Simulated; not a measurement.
# Se6La2, r2SCAN: a self-consistent calculation at fixed positions

Program: an electronic-structure code (development build), plane waves with its own PAW datasets. The cell is a known structure type with other elements put in, at an estimated volume. It was generated, and needn't be a real material.

## Input

Lengths are in Å, energies in eV and positions fractional. Keys for the starting density, mixing and convergence are left out.

```yaml
crystal:
  lattice:
    - [5.664131, 0.0, 0.0]
    - [0.0, 3.924244, 0.0]
    - [-1.286957, 0.0, 9.801849]
  atoms:
    - { symbol: Se, position: [0.762, 0.25, 0.554] }
    - { symbol: Se, position: [0.238, 0.75, 0.446] }
    - { symbol: La, position: [0.285, 0.25, 0.656] }
    - { symbol: La, position: [0.715, 0.75, 0.344] }
    - { symbol: Se, position: [0.456, 0.25, 0.174] }
    - { symbol: Se, position: [0.544, 0.75, 0.826] }
    - { symbol: Se, position: [0.888, 0.25, 0.169] }
    - { symbol: Se, position: [0.112, 0.75, 0.831] }
kpoints:
  mp_grid: { grid: [3, 5, 2], shift: [0.5, 0.5, 0.0] }
magnetization:
  spin_polarized: false
scf:
  occupations: { method: fermi_dirac }
  lower_state_search: "off"
hamiltonian:
  pseudopotentials: { kind: paw }
  xc: r2scan
basis:
  ecutwfc: 500
```

## Result

- Free energy: -45406.6320 eV per cell, -5675.8290 eV per atom (its zero depends on the PAW datasets)
- Energy extrapolated to zero smearing: -45406.4787 eV per cell
- Valence electrons: 118
- k-points at the start of the run: 12
- Spin: not polarised

Electrons near each atom are the smooth valence density's integral over a sphere (radii in Å: Se 1.40, La 1.40). The spheres may overlap, only waves up to 11 Å⁻¹ are summed, and the values aren't ionic charges.

| Atom | Electrons |
|---|---|
| Se 1 | 15.15 |
| Se 2 | 15.15 |
| La 3 | 8.34 |
| La 4 | 8.34 |
| Se 5 | 14.97 |
| Se 6 | 14.97 |
| Se 7 | 14.97 |
| Se 8 | 14.97 |

Long-wave Fourier components of the smooth valence density, as its integral over the cell times exp(-iG·r), in electrons:

| h k l | d, Å | Re | Im |
|---|---|---|---|
| 0 0 1 | 9.802 | -10.9 | 0.00 |
| 1 0 0 | 5.616 | -6.95 | 0.00 |
| 1 0 -1 | 5.172 | -14.0 | 0.00 |
| 0 0 2 | 4.901 | -14.0 | 0.00 |
| 1 0 1 | 4.620 | 8.73 | 0.00 |
| 1 0 -2 | 3.957 | -7.10 | 0.00 |
| 0 1 1 | 3.643 | -25.6 | 0.00 |
| 0 1 -1 | 3.643 | 25.6 | 0.00 |
| 1 0 2 | 3.475 | 19.6 | 0.00 |
| 0 0 3 | 3.267 | -48.3 | 0.00 |
| 1 1 0 | 3.217 | 22.7 | 0.00 |
| 1 -1 0 | 3.217 | -22.7 | 0.00 |
| 1 1 -1 | 3.126 | -15.5 | 0.00 |
| 1 -1 -1 | 3.126 | 15.5 | 0.00 |

This state isn't known to be the ground state.
